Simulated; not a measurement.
# Bi2Ag2Eu2, PBE +U: a self-consistent calculation at fixed positions

Program: an electronic-structure code (development build), plane waves with its own PAW datasets. The cell is strained, with displaced atoms. It was generated, and needn't be a real material.

## Input

Lengths are in Å, energies in eV and positions fractional. Keys for the starting density, mixing and convergence are left out.

```yaml
crystal:
  lattice:
    - [5.016309, -0.004184, 0.011077]
    - [-2.511778, 4.336357, -0.006217]
    - [0.018486, -0.001307, 8.340406]
  atoms:
    - { symbol: Bi, position: [0.377873, 0.69145, 0.257444] }
    - { symbol: Bi, position: [0.612678, 0.323896, 0.773167] }
    - { symbol: Ag, position: [0.31934, 0.674922, 0.743057] }
    - { symbol: Ag, position: [0.660111, 0.363597, 0.286757] }
    - { symbol: Eu, position: [0.020386, 0.006223, 0.975854] }
    - { symbol: Eu, position: [0.974242, 0.00188, 0.497225] }
kpoints:
  mp_grid: { grid: [4, 4, 2], shift: [0.0, 0.0, 0.0] }
magnetization:
  spin_polarized: true
scf:
  occupations: { method: fermi_dirac, width: 0.0269 }
hamiltonian:
  pseudopotentials: { kind: paw }
  xc: pbe
  hubbard:
    projectors: all-electron-ortho-atomic
    sites: [{ species: Eu, l: f, u_eff: 6.57 }]
basis:
  ecutwfc: 420
```

## Result

- Free energy: -57509.6248 eV per cell, -9584.9375 eV per atom (its zero depends on the PAW datasets)
- Energy extrapolated to zero smearing: -57509.6241 eV per cell
- Valence electrons: 102
- k-points at the start of the run: 20
- Spin: collinear
- Total spin moment of the cell: about 14.1 μB

Electrons near each atom are the smooth valence density's integral over a sphere (radii in Å: Bi 1.40, Ag 1.40, Eu 1.40). The spheres may overlap, only waves up to 11 Å⁻¹ are summed, and the values aren't ionic charges. The spin moments are the program's own, from other spheres that don't overlap.

| Atom | Electrons | Spin moment, μB |
|---|---|---|
| Bi 1 | 12.95 | -0.03 |
| Bi 2 | 12.98 | -0.03 |
| Ag 3 | 18.04 | -0.01 |
| Ag 4 | 18.05 | 0.00 |
| Eu 5 | 14.83 | 6.92 |
| Eu 6 | 14.82 | 6.96 |

Long-wave Fourier components of the smooth valence density, as its integral over the cell times exp(-iG·r), in electrons:

| h k l | d, Å | Re | Im |
|---|---|---|---|
| 0 0 1 | 8.340 | -3.72 | 2.39 |
| 1 -1 0 | 4.345 | 3.98 | -2.13 |
| 1 0 0 | 4.339 | -6.09 | -1.02 |
| 0 1 0 | 4.334 | -0.90 | 1.87 |
| 0 0 2 | 4.170 | -25.2 | 13.6 |
| 1 -1 1 | 3.860 | -5.05 | -4.04 |
| 1 0 1 | 3.855 | 13.5 | -1.67 |
| 1 -1 -1 | 3.847 | 7.41 | -0.34 |
| 0 1 -1 | 3.846 | 7.49 | -3.51 |
| 0 1 1 | 3.845 | -3.78 | 3.35 |
| 1 0 -1 | 3.843 | -11.1 | -7.05 |
| 1 -1 2 | 3.015 | 43.0 | 3.40 |
| 1 0 2 | 3.012 | 35.4 | 1.21 |
| 0 1 -2 | 3.006 | 31.8 | -2.54 |

This state isn't known to be the ground state.
